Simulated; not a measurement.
# Li6Dy2Nb4, PBE +U: a self-consistent calculation at fixed positions

Program: an electronic-structure code (development build), plane waves with its own PAW datasets. The cell is a known structure type with other elements put in, at an estimated volume. It was generated, and needn't be a real material.

## Input

Lengths are in Å, energies in eV and positions fractional. Keys for the starting density, mixing and convergence are left out.

```yaml
crystal:
  lattice:
    - [4.19703564, 7.26947303, 0.0]
    - [-2.09851782, 3.63473651, 0.0]
    - [0.0, 0.0, 6.7073624]
  atoms:
    - { symbol: Li, position: [0.16665, 0.3334, 0.647] }
    - { symbol: Li, position: [0.66665, 0.3334, 0.647] }
    - { symbol: Li, position: [0.33335, 0.6666, 0.353] }
    - { symbol: Li, position: [0.83335, 0.6666, 0.353] }
    - { symbol: Li, position: [0.0, 0.0, 0.5] }
    - { symbol: Li, position: [0.5, 0.0, 0.5] }
    - { symbol: Dy, position: [0.0, 0.0, 0.0], spin: 5.0 }
    - { symbol: Dy, position: [0.5, 0.0, 0.0], spin: 5.0 }
    - { symbol: Nb, position: [0.16665, 0.3334, 0.25328], spin: 1.0 }
    - { symbol: Nb, position: [0.66665, 0.3334, 0.25328], spin: 1.0 }
    - { symbol: Nb, position: [0.33335, 0.6666, 0.74672], spin: 1.0 }
    - { symbol: Nb, position: [0.83335, 0.6666, 0.74672], spin: 1.0 }
kpoints:
  mp_grid: { grid: [3, 5, 3], shift: [0.5, 0.5, 0.5] }
magnetization:
  spin_polarized: true
scf:
  occupations: { method: methfessel_paxton, width: 0.0814 }
hamiltonian:
  pseudopotentials: { kind: paw }
  xc: pbe
  hubbard:
    projectors: all-electron-ortho-atomic
    sites:
      - { species: Dy, l: f, u_eff: 4.17 }
      - { species: Nb, l: d, u_eff: 2.58 }
basis:
  ecutwfc: 420
```

## Result

- Free energy: -40626.5622 eV per cell, -3385.5469 eV per atom (its zero depends on the PAW datasets)
- Energy extrapolated to zero smearing: -40626.5627 eV per cell
- Valence electrons: 110
- k-points at the start of the run: 23 (the crystal's symmetry wasn't imposed)
- Spin: collinear
- Total spin moment of the cell: about 0.0 μB

Electrons near each atom are the smooth valence density's integral over a sphere (radii in Å: Li 1.40, Dy 1.40, Nb 1.40). The spheres may overlap, only waves up to 11 Å⁻¹ are summed, and the values aren't ionic charges. The spin moments are the program's own, from other spheres that don't overlap.

| Atom | Electrons | Spin moment, μB |
|---|---|---|
| Li 1 | 3.27 | 0.01 |
| Li 2 | 3.27 | -0.01 |
| Li 3 | 3.27 | -0.01 |
| Li 4 | 3.27 | 0.01 |
| Li 5 | 3.04 | 0.00 |
| Li 6 | 3.04 | 0.00 |
| Dy 7 | 17.93 | 5.03 |
| Dy 8 | 17.93 | -5.03 |
| Nb 9 | 11.39 | -2.01 |
| Nb 10 | 11.39 | 2.01 |
| Nb 11 | 11.39 | 2.01 |
| Nb 12 | 11.39 | -2.01 |

Long-wave Fourier components of the smooth valence density, as its integral over the cell times exp(-iG·r), in electrons:

| h k l | d, Å | Re | Im |
|---|---|---|---|
| 0 0 1 | 6.707 | 23.0 | 0.00 |
| 2 0 0 | 3.635 | 11.8 | 0.00 |
| 0 1 0 | 3.635 | 11.9 | 0.00 |
| 2 1 0 | 3.635 | 12.0 | 0.00 |
| 0 0 2 | 3.354 | -1.80 | 0.00 |
| 2 0 1 | 3.196 | 5.01 | 0.00 |
| 2 0 -1 | 3.196 | 44.6 | 0.00 |
| 0 1 1 | 3.196 | 5.00 | 0.00 |
| 0 1 -1 | 3.196 | 44.4 | 0.00 |
| 2 1 1 | 3.196 | 44.4 | 0.00 |
| 2 1 -1 | 3.196 | 4.99 | 0.00 |
| 2 0 2 | 2.465 | 31.3 | 0.00 |
| 2 0 -2 | 2.465 | 40.6 | 0.00 |
| 0 1 2 | 2.465 | 31.4 | 0.00 |

This state isn't known to be the ground state. An open f shell has many self-consistent states, and a run often ends in a higher one.
